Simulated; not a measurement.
# Rb2I6Pt, r2SCAN: a self-consistent calculation at fixed positions

Program: an electronic-structure code (development build), plane waves with its own PAW datasets. The cell matches entry 7222602 of the Crystallography Open Database, at 0.981 times its volume per atom.

## Input

Lengths are in Å, energies in eV and positions fractional. Keys for the starting density, mixing and convergence are left out.

```yaml
crystal:
  lattice:
    - [0.0, 5.572746, 5.572746]
    - [5.572746, 0.0, 5.572746]
    - [5.572746, 5.572746, 0.0]
  atoms:
    - { symbol: Rb, position: [0.25, 0.25, 0.25] }
    - { symbol: Rb, position: [0.75, 0.75, 0.75] }
    - { symbol: I, position: [0.2392, 0.2392, 0.7608] }
    - { symbol: I, position: [0.7608, 0.7608, 0.2392] }
    - { symbol: I, position: [0.7608, 0.2392, 0.2392] }
    - { symbol: I, position: [0.2392, 0.7608, 0.7608] }
    - { symbol: I, position: [0.2392, 0.7608, 0.2392] }
    - { symbol: I, position: [0.7608, 0.2392, 0.7608] }
    - { symbol: Pt, position: [0.0, 0.0, 0.0] }
kpoints:
  mp_grid: { grid: [3, 3, 3], shift: [0.0, 0.0, 0.0] }
magnetization:
  spin_polarized: false
scf:
  occupations: { method: fermi_dirac }
  lower_state_search: "off"
hamiltonian:
  pseudopotentials: { kind: paw }
  xc: r2scan
basis:
  ecutwfc: 500
```

## Result

- Free energy: -64269.1247 eV per cell, -7141.0139 eV per atom (its zero depends on the PAW datasets)
- Energy extrapolated to zero smearing: -64269.1201 eV per cell
- Valence electrons: 138
- k-points at the start of the run: 4
- Spin: not polarised

Electrons near each atom are the smooth valence density's integral over a sphere (radii in Å: Rb 1.40, I 1.40, Pt 1.40). The spheres may overlap, only waves up to 11 Å⁻¹ are summed, and the values aren't ionic charges.

| Atom | Electrons |
|---|---|
| Rb 1 | 7.45 |
| Rb 2 | 7.45 |
| I 3 | 15.12 |
| I 4 | 15.12 |
| I 5 | 15.12 |
| I 6 | 15.12 |
| I 7 | 15.12 |
| I 8 | 15.12 |
| Pt 9 | 17.02 |

Long-wave Fourier components of the smooth valence density, as its integral over the cell times exp(-iG·r), in electrons:

| h k l | d, Å | Re | Im |
|---|---|---|---|
| 0 0 1 | 6.435 | 22.0 | 0.00 |
| 0 1 0 | 6.435 | 22.0 | 0.00 |
| 1 0 0 | 6.435 | 22.0 | 0.00 |
| 1 1 1 | 6.435 | 22.0 | 0.00 |
| 0 1 1 | 5.573 | 30.4 | 0.00 |
| 1 0 1 | 5.573 | 30.4 | 0.00 |
| 1 1 0 | 5.573 | 30.4 | 0.00 |
| 0 1 -1 | 3.941 | -0.29 | 0.00 |
| 1 0 -1 | 3.941 | -0.29 | 0.00 |
| 1 1 2 | 3.941 | -0.29 | 0.00 |
| 1 2 1 | 3.941 | -0.29 | 0.00 |
| 1 -1 0 | 3.941 | -0.29 | 0.00 |
| 2 1 1 | 3.941 | -0.29 | 0.00 |
| 0 1 2 | 3.361 | 10.4 | 0.00 |

This state isn't known to be the ground state.
